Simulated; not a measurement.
# Ti2As2Te2, r2SCAN0: a self-consistent calculation at fixed positions

Program: an electronic-structure code (development build), plane waves with its own PAW datasets. The cell is strained, with displaced atoms. It was generated, and needn't be a real material.

## Input

Lengths are in Å, energies in eV and positions fractional. Keys for the starting density, mixing and convergence are left out.

```yaml
crystal:
  lattice:
    - [-0.027332, 5.20309, -0.064591]
    - [3.578033, -0.018604, -0.033116]
    - [1.834641, 2.670959, -6.088703]
  atoms:
    - { symbol: Ti, position: [0.131354, 0.651021, 0.761641], spin: 1.0 }
    - { symbol: Ti, position: [0.905486, 0.375422, 0.244558], spin: -1.0 }
    - { symbol: As, position: [0.26685, 0.999935, 0.016399] }
    - { symbol: As, position: [0.728445, 0.975152, 0.012742] }
    - { symbol: Te, position: [0.284895, 0.270189, 0.42928] }
    - { symbol: Te, position: [0.682684, 0.70622, 0.583361] }
kpoints:
  mp_grid: { grid: [2, 3, 2], shift: [0, 0, 0] }
magnetization:
  spin_polarized: true
scf:
  occupations: { method: fermi_dirac }
hamiltonian:
  pseudopotentials: { kind: paw }
  xc: r2scan0
basis:
  ecutwfc: 500
```

## Result

The hybrid ran on the mesh above. Its free energy and density were then corrected to a 4×5×3 mesh, by adding the change that an r2SCAN run showed between the two meshes.

- Free energy: -28726.6582 eV per cell, -4787.7764 eV per atom (its zero depends on the PAW datasets)
- Valence electrons: 86
- k-points at the start of the run: 8
- Spin: collinear
- Total spin moment of the cell: about 0.0 μB

Electrons near each atom are the smooth valence density's integral over a sphere (radii in Å: Ti 1.40, As 1.40, Te 1.40). The spheres may overlap, only waves up to 11 Å⁻¹ are summed, and the values aren't ionic charges. The spin moments are the program's own, from other spheres that don't overlap.

| Atom | Electrons | Spin moment, μB |
|---|---|---|
| Ti 1 | 11.01 | 0.01 |
| Ti 2 | 11.04 | -0.01 |
| As 3 | 14.32 | 0.00 |
| As 4 | 14.23 | 0.01 |
| Te 5 | 14.33 | 0.00 |
| Te 6 | 14.32 | -0.01 |

Long-wave Fourier components of the smooth valence density, as its integral over the cell times exp(-iG·r), in electrons:

| h k l | d, Å | Re | Im |
|---|---|---|---|
| 0 0 1 | 6.038 | 3.45 | -1.50 |
| 1 0 1 | 4.822 | 5.78 | -1.79 |
| 1 0 0 | 4.733 | 3.50 | -2.49 |
| 0 1 1 | 3.448 | 3.17 | 0.84 |
| 0 1 0 | 3.412 | 7.17 | 2.26 |
| 1 0 2 | 3.224 | -1.27 | 2.38 |
| 1 0 -1 | 3.145 | 2.66 | 2.65 |
| 0 0 2 | 3.019 | 16.1 | -3.98 |
| 1 -1 0 | 2.963 | 3.49 | 1.03 |
| 1 1 1 | 2.933 | 0.32 | 5.62 |
| 0 1 2 | 2.700 | 37.6 | -2.89 |
| 1 1 2 | 2.670 | -20.6 | -0.77 |
| 1 -1 -1 | 2.661 | -17.0 | -0.93 |
| 1 -1 1 | 2.658 | -15.3 | 0.25 |

This state isn't known to be the ground state.
